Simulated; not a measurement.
# Os4Th2, r2SCAN: a self-consistent calculation at fixed positions

Program: an electronic-structure code (development build), plane waves with its own PAW datasets. The cell matches entry 1523003 of the Crystallography Open Database, at 1.039 times its volume per atom.

## Input

Lengths are in Å, energies in eV and positions fractional. Keys for the starting density, mixing and convergence are left out.

```yaml
crystal:
  lattice:
    - [0.0, 3.906873, 3.906873]
    - [3.906873, 0.0, 3.906873]
    - [3.906873, 3.906873, 0.0]
  atoms:
    - { symbol: Os, position: [0.625, 0.625, 0.625] }
    - { symbol: Os, position: [0.125, 0.625, 0.625] }
    - { symbol: Os, position: [0.625, 0.625, 0.125] }
    - { symbol: Os, position: [0.625, 0.125, 0.625] }
    - { symbol: Th, position: [0.0, 0.0, 0.0] }
    - { symbol: Th, position: [0.25, 0.25, 0.25] }
kpoints:
  mp_grid: { grid: [4, 4, 4], shift: [0.0, 0.0, 0.0] }
magnetization:
  spin_polarized: false
scf:
  occupations: { method: methfessel_paxton, width: 0.0942 }
  lower_state_search: "off"
hamiltonian:
  pseudopotentials: { kind: paw }
  xc: r2scan
basis:
  ecutwfc: 500
```

## Result

- Free energy: -72080.9467 eV per cell, -12013.4911 eV per atom (its zero depends on the PAW datasets)
- Energy extrapolated to zero smearing: -72080.9452 eV per cell
- Valence electrons: 88
- k-points at the start of the run: 8
- Spin: not polarised

Electrons near each atom are the smooth valence density's integral over a sphere (radii in Å: Os 1.40, Th 1.40). The spheres may overlap, only waves up to 11 Å⁻¹ are summed, and the values aren't ionic charges.

| Atom | Electrons |
|---|---|
| Os 1 | 14.89 |
| Os 2 | 14.89 |
| Os 3 | 14.89 |
| Os 4 | 14.89 |
| Th 5 | 8.63 |
| Th 6 | 8.63 |

Long-wave Fourier components of the smooth valence density, as its integral over the cell times exp(-iG·r), in electrons:

| h k l | d, Å | Re | Im |
|---|---|---|---|
| 0 1 0 | 4.511 | -10.4 | 10.4 |
| 1 0 0 | 4.511 | -10.4 | 10.4 |
| 1 1 1 | 4.511 | -10.4 | -10.4 |
| 0 0 1 | 4.511 | -10.4 | 10.4 |
| 1 1 2 | 2.763 | 6.12 | 0.00 |
| 1 2 1 | 2.763 | 6.12 | 0.00 |
| 1 -1 0 | 2.763 | 6.12 | 0.00 |
| 2 1 1 | 2.763 | 6.12 | 0.00 |
| 0 1 -1 | 2.763 | 6.12 | 0.00 |
| 1 0 -1 | 2.763 | 6.12 | 0.00 |
| 0 1 2 | 2.356 | 11.5 | 11.5 |
| 0 2 1 | 2.356 | 11.5 | 11.5 |
| 1 0 2 | 2.356 | 11.5 | 11.5 |
| 1 2 0 | 2.356 | 11.5 | 11.5 |

This state isn't known to be the ground state.
